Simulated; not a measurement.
# Si2H2FeKF3, PBE: a self-consistent calculation at fixed positions

Program: an electronic-structure code (development build), plane waves with its own PAW datasets. The cell is a stack of two films. It was generated, and needn't be a real material.

## Input

Lengths are in Å, energies in eV and positions fractional. Keys for the starting density, mixing and convergence are left out.

```yaml
crystal:
  lattice:
    - [4.718755, -0.034004, 0.018644]
    - [-0.028396, 3.851388, -0.076889]
    - [0.031042, -0.153304, 7.801884]
  atoms:
    - { symbol: Si, position: [0.573248, 0.37195, 0.308267] }
    - { symbol: Si, position: [0.426549, 0.877353, 0.151855] }
    - { symbol: H, position: [0.837398, 0.362054, 0.31046] }
    - { symbol: H, position: [0.16469, 0.871379, 0.14923] }
    - { symbol: Fe, position: [0.625907, 0.111396, 0.637121] }
    - { symbol: K, position: [0.121708, 0.60724, 0.869581] }
    - { symbol: F, position: [0.631695, 0.597259, 0.635881] }
    - { symbol: F, position: [0.623282, 0.099085, 0.871467] }
    - { symbol: F, position: [0.132971, 0.106278, 0.633696] }
kpoints:
  mp_grid: { grid: [4, 5, 3], shift: [0.0, 0.0, 0.0] }
magnetization:
  spin_polarized: false
scf:
  occupations: { method: fermi_dirac, width: 0.0899 }
  lower_state_search: "off"
hamiltonian:
  pseudopotentials: { kind: paw }
  xc: pbe
basis:
  ecutwfc: 420
```

## Result

- Free energy: -9742.9221 eV per cell, -1082.5469 eV per atom (its zero depends on the PAW datasets)
- Energy extrapolated to zero smearing: -9742.8202 eV per cell
- Valence electrons: 56
- k-points at the start of the run: 31
- Spin: not polarised

Electrons near each atom are the smooth valence density's integral over a sphere (radii in Å: Si 1.40, H 0.66, Fe 1.40, K 1.40, F 0.96). The spheres may overlap, only waves up to 11 Å⁻¹ are summed, and the values aren't ionic charges.

| Atom | Electrons |
|---|---|
| Si 1 | 3.70 |
| Si 2 | 3.73 |
| H 3 | 0.87 |
| H 4 | 0.89 |
| Fe 5 | 15.84 |
| K 6 | 7.87 |
| F 7 | 6.73 |
| F 8 | 6.69 |
| F 9 | 6.62 |

Long-wave Fourier components of the smooth valence density, as its integral over the cell times exp(-iG·r), in electrons:

| h k l | d, Å | Re | Im |
|---|---|---|---|
| 0 0 1 | 7.797 | -7.75 | 24.9 |
| 1 0 0 | 4.718 | -12.6 | 9.31 |
| 1 0 1 | 4.050 | -1.15 | -11.6 |
| 1 0 -1 | 4.023 | 12.2 | -2.78 |
| 0 0 2 | 3.899 | -7.05 | -13.3 |
| 0 1 0 | 3.849 | 9.82 | -8.35 |
| 0 1 -1 | 3.507 | -10.1 | -0.20 |
| 0 1 1 | 3.398 | 1.44 | 14.0 |
| 1 0 2 | 3.017 | 7.76 | 6.08 |
| 1 -1 0 | 3.004 | -12.7 | -1.36 |
| 1 0 -2 | 2.994 | -3.76 | -9.50 |
| 1 1 0 | 2.962 | 0.18 | 9.31 |
| 1 -1 1 | 2.837 | -8.40 | -4.84 |
| 0 1 -2 | 2.795 | 4.57 | 10.6 |

This state isn't known to be the ground state.
